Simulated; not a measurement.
# ThCl6Cs2, B3LYP: a self-consistent calculation at fixed positions

Program: an electronic-structure code (development build), plane waves with its own PAW datasets. The cell matches entry 2310668 of the Crystallography Open Database, at 1.024 times its volume per atom.

## Input

Lengths are in Å, energies in eV and positions fractional. Keys for the starting density, mixing and convergence are left out.

```yaml
crystal:
  lattice:
    - [7.675269, 0.0, 0.0]
    - [-3.837634, 6.64698, 0.0]
    - [0.0, 0.0, 6.086587]
  atoms:
    - { symbol: Th, position: [0.0, 0.0, 0.0] }
    - { symbol: Cl, position: [0.178, 0.822, 0.256] }
    - { symbol: Cl, position: [0.178, 0.356, 0.256] }
    - { symbol: Cl, position: [0.644, 0.822, 0.256] }
    - { symbol: Cl, position: [0.822, 0.178, 0.744] }
    - { symbol: Cl, position: [0.356, 0.178, 0.744] }
    - { symbol: Cl, position: [0.822, 0.644, 0.744] }
    - { symbol: Cs, position: [0.3333, 0.6667, 0.75] }
    - { symbol: Cs, position: [0.6667, 0.3333, 0.25] }
kpoints:
  mp_grid: { grid: [2, 2, 2], shift: [0, 0, 0] }
magnetization:
  spin_polarized: false
scf:
  occupations: { method: fermi_dirac, width: 0.0127 }
hamiltonian:
  pseudopotentials: { kind: paw }
  xc: b3lyp
basis:
  ecutwfc: 420
```

## Result

The hybrid ran on the mesh above. Its free energy and density were then corrected to a 3×3×3 mesh, by adding the change that a BLYP run showed between the two meshes.

- Free energy: -31150.4766 eV per cell, -3461.1641 eV per atom (its zero depends on the PAW datasets)
- Valence electrons: 72
- k-points at the start of the run: 6
- Spin: not polarised

Electrons near each atom are the smooth valence density's integral over a sphere (radii in Å: Th 1.40, Cl 1.28, Cs 1.40). The spheres may overlap, only waves up to 11 Å⁻¹ are summed, and the values aren't ionic charges.

| Atom | Electrons |
|---|---|
| Th 1 | 8.27 |
| Cl 2 | 6.22 |
| Cl 3 | 6.22 |
| Cl 4 | 6.22 |
| Cl 5 | 6.22 |
| Cl 6 | 6.22 |
| Cl 7 | 6.22 |
| Cs 8 | 6.67 |
| Cs 9 | 6.67 |

Long-wave Fourier components of the smooth valence density, as its integral over the cell times exp(-iG·r), in electrons:

| h k l | d, Å | Re | Im |
|---|---|---|---|
| 0 1 0 | 6.647 | 5.19 | 0.00 |
| 1 0 0 | 6.647 | 5.19 | 0.00 |
| 1 -1 0 | 6.647 | 5.19 | 0.00 |
| 0 0 1 | 6.087 | 7.10 | 0.00 |
| 0 1 1 | 4.489 | 7.96 | 0.00 |
| 0 1 -1 | 4.489 | 4.95 | 0.00 |
| 1 0 1 | 4.489 | 4.95 | 0.00 |
| 1 0 -1 | 4.489 | 7.96 | 0.00 |
| 1 -1 1 | 4.489 | 7.97 | 0.00 |
| 1 -1 -1 | 4.489 | 4.95 | 0.00 |
| 1 1 0 | 3.838 | 5.39 | 0.00 |
| 1 -2 0 | 3.838 | 5.39 | 0.00 |
| 2 -1 0 | 3.838 | 5.39 | 0.00 |
| 0 2 0 | 3.324 | -11.1 | 0.00 |

This state isn't known to be the ground state.
